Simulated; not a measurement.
# Sn2Li2Mg2Pd2, a composed functional: a self-consistent calculation at fixed positions

Program: an electronic-structure code (development build), plane waves with its own PAW datasets. The cell is strained, with displaced atoms. It was generated, and needn't be a real material.

## Input

Lengths are in Å, energies in eV and positions fractional. Keys for the starting density, mixing and convergence are left out.

```yaml
crystal:
  lattice:
    - [-2.890277, 6.256995, 3.284858]
    - [3.404694, 0.204289, 3.390695]
    - [3.411211, 3.290078, 0.197772]
  atoms:
    - { symbol: Sn, position: [0.005936, 0.970546, 0.062583] }
    - { symbol: Sn, position: [0.523372, 0.56033, 0.925282] }
    - { symbol: Li, position: [0.340148, 0.224596, 0.693184] }
    - { symbol: Li, position: [0.867479, 0.608455, 0.798881] }
    - { symbol: Mg, position: [0.2128, 0.712476, 0.584357] }
    - { symbol: Mg, position: [0.740513, 0.313945, 0.518748] }
    - { symbol: Pd, position: [0.166181, 0.370121, 0.190971] }
    - { symbol: Pd, position: [0.611355, 0.822041, 0.265214] }
kpoints:
  mp_grid: { grid: [3, 5, 5], shift: [0.0, 0.0, 0.0] }
magnetization:
  spin_polarized: false
scf:
  occupations: { method: fermi_dirac }
  lower_state_search: "off"
hamiltonian:
  pseudopotentials: { kind: paw }
  xc: { exchange: r2scan, correlation: pbesol }
basis:
  ecutwfc: 500
```

## Result

- Free energy: -30353.3428 eV per cell, -3794.1678 eV per atom (its zero depends on the PAW datasets)
- Energy extrapolated to zero smearing: -30353.3059 eV per cell
- Valence electrons: 90
- k-points at the start of the run: 38
- Spin: not polarised

Electrons near each atom are the smooth valence density's integral over a sphere (radii in Å: Sn 1.40, Li 1.40, Mg 1.40, Pd 1.40). The spheres may overlap, only waves up to 11 Å⁻¹ are summed, and the values aren't ionic charges.

| Atom | Electrons |
|---|---|
| Sn 1 | 12.38 |
| Sn 2 | 12.48 |
| Li 3 | 2.96 |
| Li 4 | 2.96 |
| Mg 5 | 9.28 |
| Mg 6 | 9.12 |
| Pd 7 | 17.52 |
| Pd 8 | 17.52 |

Long-wave Fourier components of the smooth valence density, as the integral over the cell of the density times exp(-iG·r), in electrons:

| h k l | d, Å | Re | Im |
|---|---|---|---|
| 1 0 0 | 7.179 | -2.30 | -2.37 |
| 0 1 1 | 4.117 | 0.54 | -6.03 |
| 1 1 1 | 3.985 | -2.13 | 23.9 |
| 0 1 0 | 3.920 | -9.24 | 7.57 |
| 1 0 1 | 3.836 | 3.76 | -7.25 |
| 0 0 1 | 3.680 | 6.60 | -16.5 |
| 1 -1 0 | 3.661 | 12.7 | 19.0 |
| 2 0 0 | 3.589 | -1.44 | -28.5 |
| 1 -1 -1 | 3.264 | 3.90 | 15.4 |
| 1 1 0 | 3.256 | 2.47 | -4.04 |
| 2 0 1 | 3.148 | 3.08 | -2.95 |
| 2 1 1 | 3.075 | 0.48 | -4.21 |
| 1 0 -1 | 2.904 | 2.75 | -1.49 |
| 2 -1 0 | 2.851 | 2.98 | -7.57 |

This state isn't known to be the ground state.
